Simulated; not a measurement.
# C2TbAg2Gd2, PBE +U: a self-consistent calculation at fixed positions

Program: an electronic-structure code (development build), plane waves with its own PAW datasets. The cell is a stack of two films. It was generated, and needn't be a real material.

## Input

Lengths are in Å, energies in eV and positions fractional. Keys for the starting density, mixing and convergence are left out.

```yaml
crystal:
  lattice:
    - [3.567283, 0.045524, -0.003949]
    - [0.045524, 3.623076, -0.095988]
    - [-0.01174, -0.285371, 10.840333]
  atoms:
    - { symbol: C, position: [0.285008, 0.282609, 0.213832] }
    - { symbol: C, position: [0.266981, 0.283285, 0.076112] }
    - { symbol: Tb, position: [0.765286, 0.76388, 0.154358] }
    - { symbol: Ag, position: [0.730363, 0.271451, 0.58562] }
    - { symbol: Ag, position: [0.690096, 0.265138, 0.881017] }
    - { symbol: Gd, position: [0.186283, 0.757295, 0.403991] }
    - { symbol: Gd, position: [0.240544, 0.770229, 0.732317] }
kpoints:
  mp_grid: { grid: [5, 5, 2], shift: [0.0, 0.5, 0.5] }
magnetization:
  spin_polarized: true
scf:
  occupations: { method: fermi_dirac }
hamiltonian:
  pseudopotentials: { kind: paw }
  xc: pbe
  hubbard:
    projectors: all-electron-ortho-atomic
    sites:
      - { species: Gd, l: f, u_eff: 4.13 }
      - { species: Tb, l: f, u_eff: 4.99 }
basis:
  ecutwfc: 420
```

## Result

- Free energy: -44289.8270 eV per cell, -6327.1181 eV per atom (its zero depends on the PAW datasets)
- Energy extrapolated to zero smearing: -44289.7519 eV per cell
- Valence electrons: 101
- k-points at the start of the run: 25
- Spin: collinear
- Total spin moment of the cell: about 21.6 μB

Electrons near each atom are the smooth valence density's integral over a sphere (radii in Å: C 1.06, Tb 1.40, Ag 1.40, Gd 1.40). The spheres may overlap, only waves up to 11 Å⁻¹ are summed, and the values aren't ionic charges. The spin moments are the program's own, from other spheres that don't overlap.

| Atom | Electrons | Spin moment, μB |
|---|---|---|
| C 1 | 3.87 | -0.03 |
| C 2 | 3.77 | 0.00 |
| Tb 3 | 16.80 | 6.07 |
| Ag 4 | 18.19 | 0.03 |
| Ag 5 | 18.07 | 0.00 |
| Gd 6 | 15.74 | 7.20 |
| Gd 7 | 15.76 | 7.11 |

Long-wave Fourier components of the smooth valence density, as its integral over the cell times exp(-iG·r), in electrons:

| h k l | d, Å | Re | Im |
|---|---|---|---|
| 0 0 1 | 10.829 | -3.74 | 8.71 |
| 0 0 2 | 5.415 | -6.79 | -6.57 |
| 0 1 0 | 3.618 | -1.24 | 3.13 |
| 0 0 3 | 3.610 | -15.5 | -1.15 |
| 1 0 0 | 3.566 | -1.27 | 11.8 |
| 0 1 -1 | 3.488 | -18.3 | -4.14 |
| 1 0 -1 | 3.389 | -1.92 | 18.1 |
| 1 0 1 | 3.386 | -9.40 | 5.26 |
| 0 1 1 | 3.379 | 18.1 | -5.55 |
| 0 1 -2 | 3.085 | -4.17 | -17.0 |
| 1 0 -2 | 2.980 | -13.9 | 10.2 |
| 1 0 2 | 2.977 | 13.3 | 9.68 |
| 0 1 2 | 2.938 | -0.21 | -16.1 |
| 0 0 4 | 2.707 | -23.3 | 8.91 |

This state isn't known to be the ground state. An open f shell has many self-consistent states, and a run often ends in a higher one.
